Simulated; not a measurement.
# Gd2Ru4Si2C2, PBE: a self-consistent calculation at fixed positions

Program: an electronic-structure code (development build), plane waves with its own PAW datasets. The cell is strained, with displaced atoms. It was generated, and needn't be a real material.

## Input

Lengths are in Å, energies in eV and positions fractional. Keys for the starting density, mixing and convergence are left out.

```yaml
crystal:
  lattice:
    - [3.921091, -0.058799, 0.029333]
    - [2.045513, -5.578574, -0.034954]
    - [-0.054814, -0.064167, -7.292438]
  atoms:
    - { symbol: Gd, position: [0.041725, 0.904432, 0.760699] }
    - { symbol: Gd, position: [0.950236, 0.103706, 0.253894] }
    - { symbol: Ru, position: [0.671223, 0.662028, 0.446786] }
    - { symbol: Ru, position: [0.328419, 0.332484, 0.940174] }
    - { symbol: Ru, position: [0.339391, 0.326476, 0.562547] }
    - { symbol: Ru, position: [0.674471, 0.666933, 0.053437] }
    - { symbol: Si, position: [0.770788, 0.460792, 0.753173] }
    - { symbol: Si, position: [0.235863, 0.533442, 0.248618] }
    - { symbol: C, position: [0.494788, 0.001066, 0.999494] }
    - { symbol: C, position: [0.502119, 0.000992, 0.500677] }
kpoints:
  mp_grid: { grid: [5, 3, 3], shift: [0.5, 0.5, 0.0] }
magnetization:
  spin_polarized: false
scf:
  occupations: { method: fermi_dirac }
  lower_state_search: "off"
hamiltonian:
  pseudopotentials: { kind: paw }
  xc: pbe
basis:
  ecutwfc: 420
```

## Result

- Free energy: -43944.0832 eV per cell, -4394.4083 eV per atom (its zero depends on the PAW datasets)
- Energy extrapolated to zero smearing: -43943.1808 eV per cell
- Valence electrons: 116
- k-points at the start of the run: 23
- Spin: not polarised

Electrons near each atom are the smooth valence density's integral over a sphere (radii in Å: Gd 1.40, Ru 1.40, Si 1.40, C 1.06). The spheres may overlap, only waves up to 11 Å⁻¹ are summed, and the values aren't ionic charges.

| Atom | Electrons |
|---|---|
| Gd 1 | 15.83 |
| Gd 2 | 15.82 |
| Ru 3 | 15.40 |
| Ru 4 | 15.53 |
| Ru 5 | 15.50 |
| Ru 6 | 15.49 |
| Si 7 | 3.82 |
| Si 8 | 3.70 |
| C 9 | 3.95 |
| C 10 | 3.91 |

Long-wave Fourier components of the smooth valence density, as the integral over the cell of the density times exp(-iG·r), in electrons:

| h k l | d, Å | Re | Im |
|---|---|---|---|
| 0 0 1 | 7.291 | 0.87 | 1.35 |
| 0 1 0 | 5.547 | -1.43 | -1.27 |
| 0 1 1 | 4.453 | 0.76 | 1.19 |
| 0 1 -1 | 4.376 | -0.12 | 0.87 |
| 1 1 0 | 3.731 | -5.66 | 0.02 |
| 1 0 0 | 3.661 | -3.65 | 1.02 |
| 0 0 2 | 3.646 | 11.7 | 1.99 |
| 1 1 -1 | 3.333 | 17.1 | 0.91 |
| 1 1 1 | 3.310 | -17.6 | -0.14 |
| 1 0 -1 | 3.299 | -15.3 | -0.13 |
| 1 0 1 | 3.245 | 17.5 | -1.25 |
| 0 1 2 | 3.072 | -25.7 | 2.67 |
| 0 1 -2 | 3.021 | -24.0 | 0.04 |
| 0 2 0 | 2.773 | -6.54 | -1.01 |

This state isn't known to be the ground state. Spin polarisation was switched off, and a magnetic state may lie much lower.
